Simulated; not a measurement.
# Sr2CoClO2, a composed functional: a self-consistent calculation at fixed positions

Program: an electronic-structure code (development build), plane waves with its own PAW datasets. The cell is a known structure type with other elements put in, at an estimated volume. It was generated, and needn't be a real material.

## Input

Lengths are in Å, energies in eV and positions fractional. Keys for the starting density, mixing and convergence are left out.

```yaml
crystal:
  lattice:
    - [2.07975076, 3.60223121, 0.0]
    - [-2.07975076, 3.60223121, 0.0]
    - [0.0, -2.40148714, 9.28993859]
  atoms:
    - { symbol: Sr, position: [0.255, 0.255, 0.765], spin: 0.0 }
    - { symbol: Sr, position: [0.745, 0.745, 0.235], spin: 0.0 }
    - { symbol: Co, position: [0.5, 0.5, 0.5], spin: 3.0 }
    - { symbol: Cl, position: [0.0, 0.0, 0.0], spin: 0.0 }
    - { symbol: O, position: [0.437, 0.437, 0.311], spin: 0.0 }
    - { symbol: O, position: [0.563, 0.563, 0.689], spin: 0.0 }
kpoints:
  mp_grid: { grid: [3, 3, 1], shift: [0, 0, 0] }
magnetization:
  spin_polarized: true
scf:
  occupations: { method: fermi_dirac }
hamiltonian:
  pseudopotentials: { kind: paw }
  xc: { preset: r2scan0, exx: 0.206 }
basis:
  ecutwfc: 500
```

## Result

The hybrid ran on the mesh above. Its free energy and density were then corrected to a 5×5×2 mesh, by adding the change that an r2SCAN run showed between the two meshes.

- Free energy: -14468.4185 eV per cell, -2411.4031 eV per atom (its zero depends on the PAW datasets)
- Valence electrons: 56
- k-points at the start of the run: 4
- Spin: collinear
- Total spin moment of the cell: about 2.0 μB

Electrons near each atom are the smooth valence density's integral over a sphere (radii in Å: Sr 1.40, Co 1.39, Cl 1.28, O 0.95). The spheres may overlap, only waves up to 11 Å⁻¹ are summed, and the values aren't ionic charges. The spin moments are the program's own, from other spheres that don't overlap.

| Atom | Electrons | Spin moment, μB |
|---|---|---|
| Sr 1 | 7.98 | 0.00 |
| Sr 2 | 7.98 | 0.00 |
| Co 3 | 17.31 | 1.80 |
| Cl 4 | 6.24 | 0.00 |
| O 5 | 5.75 | 0.05 |
| O 6 | 5.75 | 0.05 |

Long-wave Fourier components of the smooth valence density, as its integral over the cell times exp(-iG·r), in electrons:

| h k l | d, Å | Re | Im |
|---|---|---|---|
| 0 0 1 | 9.290 | -12.6 | 0.00 |
| 0 0 2 | 4.645 | -1.24 | 0.00 |
| 1 0 0 | 3.572 | -18.9 | 0.00 |
| 0 1 0 | 3.572 | -18.9 | 0.00 |
| 1 1 -1 | 3.572 | -18.9 | 0.00 |
| 1 0 -1 | 3.488 | 13.8 | 0.00 |
| 0 1 -1 | 3.488 | 13.8 | 0.00 |
| 1 1 0 | 3.488 | 13.8 | 0.00 |
| 1 0 1 | 3.200 | 26.5 | 0.00 |
| 0 1 1 | 3.200 | 26.5 | 0.00 |
| 1 1 -2 | 3.200 | 26.5 | 0.00 |
| 0 0 3 | 3.097 | -3.31 | 0.00 |
| 1 0 -2 | 3.025 | -6.68 | 0.00 |
| 0 1 -2 | 3.025 | -6.68 | 0.00 |

This state isn't known to be the ground state. A hybrid can settle in a wrong state on a partly filled d or f shell, so these values are doubtful.
